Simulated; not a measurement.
# Pd4La2Al6, revPBE: a self-consistent calculation at fixed positions

Program: an electronic-structure code (development build), plane waves with its own PAW datasets. The cell is a slab in vacuum. It was generated, and needn't be a real material.

## Input

Lengths are in Å, energies in eV and positions fractional. Keys for the starting density, mixing and convergence are left out.

```yaml
crystal:
  lattice:
    - [5.376849, 0.0, 0.0]
    - [0.083204, -4.014554, 0.0]
    - [0.0, 0.0, 24.88482656]
  atoms:
    - { symbol: Pd, position: [0.908605, 0.981817, 0.47242073] }
    - { symbol: Pd, position: [0.448491, 0.002101, 0.65842639] }
    - { symbol: Pd, position: [0.447786, 0.007656, 0.4066295] }
    - { symbol: Pd, position: [0.940565, 0.010321, 0.59645791] }
    - { symbol: La, position: [0.898527, 0.980264, 0.34157361] }
    - { symbol: La, position: [0.443841, 0.02128, 0.53280569] }
    - { symbol: Al, position: [0.399003, 0.512534, 0.34854881] }
    - { symbol: Al, position: [0.924044, 0.507478, 0.527122] }
    - { symbol: Al, position: [0.186383, 0.493727, 0.43393234] }
    - { symbol: Al, position: [0.69391, 0.537646, 0.62462021] }
    - { symbol: Al, position: [0.690913, 0.507957, 0.43309877] }
    - { symbol: Al, position: [0.200799, 0.494766, 0.62218321] }
kpoints:
  mp_grid: { grid: [4, 5, 1], shift: [0.5, 0.0, 0.0] }
magnetization:
  spin_polarized: false
scf:
  occupations: { method: fermi_dirac, width: 0.0536 }
  lower_state_search: "off"
hamiltonian:
  pseudopotentials: { kind: paw }
  xc: revpbe
efield:
  axis: 3
  dipole_correction: true
basis:
  ecutwfc: 420
```

## Result

- Free energy: -43670.1120 eV per cell, -3639.1760 eV per atom (its zero depends on the PAW datasets)
- Energy extrapolated to zero smearing: -43670.0742 eV per cell
- Valence electrons: 112
- k-points at the start of the run: 10
- Spin: not polarised

Electrons near each atom are the smooth valence density's integral over a sphere (radii in Å: Pd 1.40, La 1.40, Al 1.40). The spheres may overlap, only waves up to 11 Å⁻¹ are summed, and the values aren't ionic charges.

| Atom | Electrons |
|---|---|
| Pd 1 | 17.67 |
| Pd 2 | 17.32 |
| Pd 3 | 17.72 |
| Pd 4 | 17.55 |
| La 5 | 8.24 |
| La 6 | 8.31 |
| Al 7 | 2.30 |
| Al 8 | 2.53 |
| Al 9 | 2.46 |
| Al 10 | 2.38 |
| Al 11 | 2.61 |
| Al 12 | 2.31 |

Long-wave Fourier components of the smooth valence density, as the integral over the cell of the density times exp(-iG·r), in electrons:

| h k l | d, Å | Re | Im |
|---|---|---|---|
| 0 0 1 | 24.885 | -87.5 | 5.19 |
| 0 0 2 | 12.442 | 33.0 | -4.72 |
| 0 0 3 | 8.295 | 13.0 | -2.68 |
| 0 0 4 | 6.221 | -26.5 | 12.2 |
| 1 0 0 | 5.376 | -3.01 | 5.74 |
| 1 0 1 | 5.255 | 1.31 | -9.39 |
| 1 0 -1 | 5.255 | -4.28 | -2.92 |
| 0 0 5 | 4.977 | 13.7 | -16.5 |
| 1 0 2 | 4.935 | 9.34 | 4.19 |
| 1 0 -2 | 4.935 | 11.9 | 9.51 |
| 1 0 3 | 4.511 | -19.2 | 8.09 |
| 1 0 -3 | 4.511 | -12.1 | -21.5 |
| 0 0 6 | 4.147 | 2.47 | 12.4 |
| 1 0 4 | 4.067 | 17.9 | -14.6 |

This state isn't known to be the ground state.
